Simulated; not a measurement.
# FeNaO2, a composed functional: a self-consistent calculation at fixed positions

Program: an electronic-structure code (development build), plane waves with its own PAW datasets. The cell is a known structure type with other elements put in, then strained and with its atoms displaced. It was generated, and needn't be a real material.

## Input

Lengths are in Å, energies in eV and positions fractional. Keys for the starting density, mixing and convergence are left out.

```yaml
crystal:
  lattice:
    - [1.478461, 2.581084, -0.012624]
    - [-1.504595, 2.596173, 0.010427]
    - [-0.033273, -1.72806, 5.40463]
  atoms:
    - { symbol: Fe, position: [0.572329, 0.468854, 0.515011], spin: 4.0 }
    - { symbol: Na, position: [0.946449, 0.022937, 0.983217] }
    - { symbol: O, position: [0.26562, 0.223087, 0.723798] }
    - { symbol: O, position: [0.765463, 0.744381, 0.325631] }
kpoints:
  mp_grid: { grid: [4, 4, 2], shift: [0, 0, 0] }
magnetization:
  spin_polarized: true
scf:
  occupations: { method: methfessel_paxton, width: 0.1697 }
hamiltonian:
  pseudopotentials: { kind: paw }
  xc:
    exchange: pbe
    correlation: pbe
    exx: { coeff: 0.449, omega: 0.276 }
basis:
  ecutwfc: 420
```

## Result

The hybrid ran on the mesh above. Its free energy and density were then corrected to a 7×7×4 mesh, by adding the change that a PBE run showed between the two meshes.

- Free energy: -7101.6992 eV per cell, -1775.4248 eV per atom (its zero depends on the PAW datasets)
- Valence electrons: 37
- k-points at the start of the run: 20
- Spin: collinear
- Total spin moment of the cell: about 5.4 μB

Electrons near each atom are the smooth valence density's integral over a sphere (radii in Å: Fe 1.40, Na 1.40, O 0.95). The spheres may overlap, only waves up to 11 Å⁻¹ are summed, and the values aren't ionic charges. The spin moments are the program's own, from other spheres that don't overlap.

| Atom | Electrons | Spin moment, μB |
|---|---|---|
| Fe 1 | 15.84 | 4.03 |
| Na 2 | 8.63 | 0.00 |
| O 3 | 5.84 | 0.26 |
| O 4 | 5.84 | 0.29 |

Long-wave Fourier components of the smooth valence density, as its integral over the cell times exp(-iG·r), in electrons:

| h k l | d, Å | Re | Im |
|---|---|---|---|
| 0 0 1 | 5.403 | -9.41 | 2.70 |
| 0 0 2 | 2.702 | 9.94 | 1.49 |
| 0 1 0 | 2.568 | -3.17 | -2.82 |
| 1 1 -1 | 2.557 | -1.68 | 2.53 |
| 1 0 0 | 2.536 | -3.14 | 6.44 |
| 1 1 0 | 2.465 | 7.63 | -1.39 |
| 0 1 -1 | 2.463 | 7.96 | -0.65 |
| 1 0 -1 | 2.462 | 7.67 | -2.51 |
| 0 1 1 | 2.199 | 21.2 | 0.34 |
| 1 1 -2 | 2.183 | 20.1 | 1.08 |
| 1 0 1 | 2.159 | 19.0 | -3.86 |
| 1 0 -2 | 2.029 | 0.86 | 3.72 |
| 1 1 1 | 2.022 | -0.43 | 4.15 |
| 0 1 -2 | 2.014 | 0.34 | -3.66 |

This state isn't known to be the ground state.
